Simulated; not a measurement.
# Mn2Sn2, PBE0: a self-consistent calculation at fixed positions

Program: an electronic-structure code (development build), plane waves with its own PAW datasets. The cell is a known structure type with other elements put in, at an estimated volume. It was generated, and needn't be a real material.

## Input

Lengths are in Å, energies in eV and positions fractional. Keys for the starting density, mixing and convergence are left out.

```yaml
crystal:
  lattice:
    - [1.964663, 3.402895, 0.0]
    - [-1.964663, 3.402895, 0.0]
    - [0.0, 0.0, 5.558317]
  atoms:
    - { symbol: Mn, position: [0.0, 0.0, 0.0] }
    - { symbol: Mn, position: [0.0, 0.0, 0.5] }
    - { symbol: Sn, position: [0.3333, 0.3334, 0.25] }
    - { symbol: Sn, position: [0.6666, 0.6667, 0.75] }
kpoints:
  mp_grid: { grid: [3, 3, 2], shift: [0, 0, 0] }
magnetization:
  spin_polarized: false
scf:
  occupations: { method: fermi_dirac }
hamiltonian:
  pseudopotentials: { kind: paw }
  xc: pbe0
basis:
  ecutwfc: 420
```

## Result

The hybrid ran on the mesh above. Its free energy and density were then corrected to a 5×5×3 mesh, by adding the change that a PBE run showed between the two meshes.

- Free energy: -19844.9937 eV per cell, -4961.2484 eV per atom (its zero depends on the PAW datasets)
- Valence electrons: 58
- k-points at the start of the run: 8
- Spin: not polarised

Electrons near each atom are the smooth valence density's integral over a sphere (radii in Å: Mn 1.40, Sn 1.40). The spheres may overlap, only waves up to 11 Å⁻¹ are summed, and the values aren't ionic charges.

| Atom | Electrons |
|---|---|
| Mn 1 | 14.61 |
| Mn 2 | 14.61 |
| Sn 3 | 12.40 |
| Sn 4 | 12.40 |

Long-wave Fourier components of the smooth valence density, as its integral over the cell times exp(-iG·r), in electrons:

| h k l | d, Å | Re | Im |
|---|---|---|---|
| 0 1 0 | 3.403 | 13.4 | 0.00 |
| 1 0 0 | 3.403 | 13.4 | 0.00 |
| 1 1 0 | 3.403 | 13.4 | 0.00 |
| 0 1 1 | 2.902 | -13.6 | 0.00 |
| 0 1 -1 | 2.902 | 13.6 | 0.00 |
| 1 0 1 | 2.902 | -13.6 | 0.00 |
| 1 0 -1 | 2.902 | 13.6 | 0.00 |
| 1 1 1 | 2.902 | 13.6 | 0.00 |
| 1 1 -1 | 2.902 | -13.6 | 0.00 |
| 0 0 2 | 2.779 | 4.44 | 0.00 |
| 0 1 2 | 2.152 | 21.8 | 0.00 |
| 0 1 -2 | 2.152 | 21.8 | 0.00 |
| 1 0 2 | 2.152 | 21.8 | 0.00 |
| 1 0 -2 | 2.152 | 21.8 | 0.00 |

This state isn't known to be the ground state.
